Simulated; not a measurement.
# Sn2Ti6, r2SCAN with spin-orbit coupling: a self-consistent calculation at fixed positions

Program: an electronic-structure code (development build), plane waves with its own PAW datasets. The cell is a known structure type with other elements put in, at an estimated volume. It was generated, and needn't be a real material.

## Input

Lengths are in Å, energies in eV and positions fractional. Keys for the starting density, mixing and convergence are left out.

```yaml
crystal:
  lattice:
    - [5.532915, 0.0, 0.0]
    - [0.0, 5.532915, 0.0]
    - [0.0, 0.0, 5.532915]
  atoms:
    - { symbol: Sn, position: [0.0, 0.0, 0.0] }
    - { symbol: Sn, position: [0.5, 0.5, 0.5] }
    - { symbol: Ti, position: [0.25, 0.0, 0.5], spin: 1, spin_axis: [0.0, 0.0, 1.0] }
    - { symbol: Ti, position: [0.5, 0.75, 0.0], spin: 1, spin_axis: [0.0, 0.0, 1.0] }
    - { symbol: Ti, position: [0.75, 0.0, 0.5], spin: 1, spin_axis: [0.0, 0.0, 1.0] }
    - { symbol: Ti, position: [0.5, 0.25, 0.0], spin: 1, spin_axis: [0.0, 0.0, 1.0] }
    - { symbol: Ti, position: [0.0, 0.5, 0.75], spin: 1, spin_axis: [0.0, 0.0, 1.0] }
    - { symbol: Ti, position: [0.0, 0.5, 0.25], spin: 1, spin_axis: [0.0, 0.0, 1.0] }
kpoints:
  mp_grid: { grid: [3, 3, 3], shift: [0.5, 0.5, 0.5] }
magnetization:
  noncollinear: true
  spin_orbit: true
scf:
  occupations: { method: fermi_dirac }
hamiltonian:
  pseudopotentials: { kind: paw_fr }
  xc: r2scan
basis:
  ecutwfc: 500
```

## Result

- Free energy: -27080.3346 eV per cell, -3385.0418 eV per atom (its zero depends on the PAW datasets)
- Energy extrapolated to zero smearing: -27080.2519 eV per cell
- Valence electrons: 100
- k-points at the start of the run: 6
- Spin: spinor wavefunctions
- Total spin moment of the cell: about (0.0, 0.0, 7.0) μB

Electrons near each atom are the smooth valence density's integral over a sphere (radii in Å: Sn 1.40, Ti 1.40). The spheres may overlap, only waves up to 11 Å⁻¹ are summed, and the values aren't ionic charges. The spin moments are the program's own, under a smooth weight round each atom that overlaps its neighbours', so an atom can show some of a neighbour's spin and they needn't add up to the total.

| Atom | Electrons | Spin moment (x, y, z), μB |
|---|---|---|
| Sn 1 | 12.36 | 0.00, 0.00, -0.03 |
| Sn 2 | 12.36 | 0.00, 0.00, -0.03 |
| Ti 3 | 10.64 | 0.00, 0.00, 0.81 |
| Ti 4 | 10.64 | 0.00, 0.00, 0.81 |
| Ti 5 | 10.64 | 0.00, 0.00, 0.81 |
| Ti 6 | 10.64 | 0.00, 0.00, 0.81 |
| Ti 7 | 10.64 | 0.00, 0.00, 0.81 |
| Ti 8 | 10.64 | 0.00, 0.00, 0.81 |

Long-wave Fourier components of the smooth valence density, as the integral over the cell of the density times exp(-iG·r), in electrons:

| h k l | d, Å | Re | Im |
|---|---|---|---|
| 0 1 1 | 3.912 | 2.43 | 0.00 |
| 0 1 -1 | 3.912 | 2.43 | 0.00 |
| 1 0 1 | 3.912 | 2.43 | 0.00 |
| 1 0 -1 | 3.912 | 2.43 | 0.00 |
| 1 1 0 | 3.912 | 2.43 | 0.00 |
| 1 -1 0 | 3.912 | 2.43 | 0.00 |
| 0 0 2 | 2.767 | 28.9 | 0.00 |
| 0 2 0 | 2.767 | 28.9 | 0.00 |
| 2 0 0 | 2.767 | 28.9 | 0.00 |
| 0 1 2 | 2.474 | 24.1 | 0.00 |
| 0 1 -2 | 2.474 | 24.1 | 0.00 |
| 0 2 1 | 2.474 | -24.1 | 0.00 |
| 0 2 -1 | 2.474 | -24.1 | 0.00 |
| 1 0 2 | 2.474 | -24.1 | 0.00 |

This state isn't known to be the ground state.
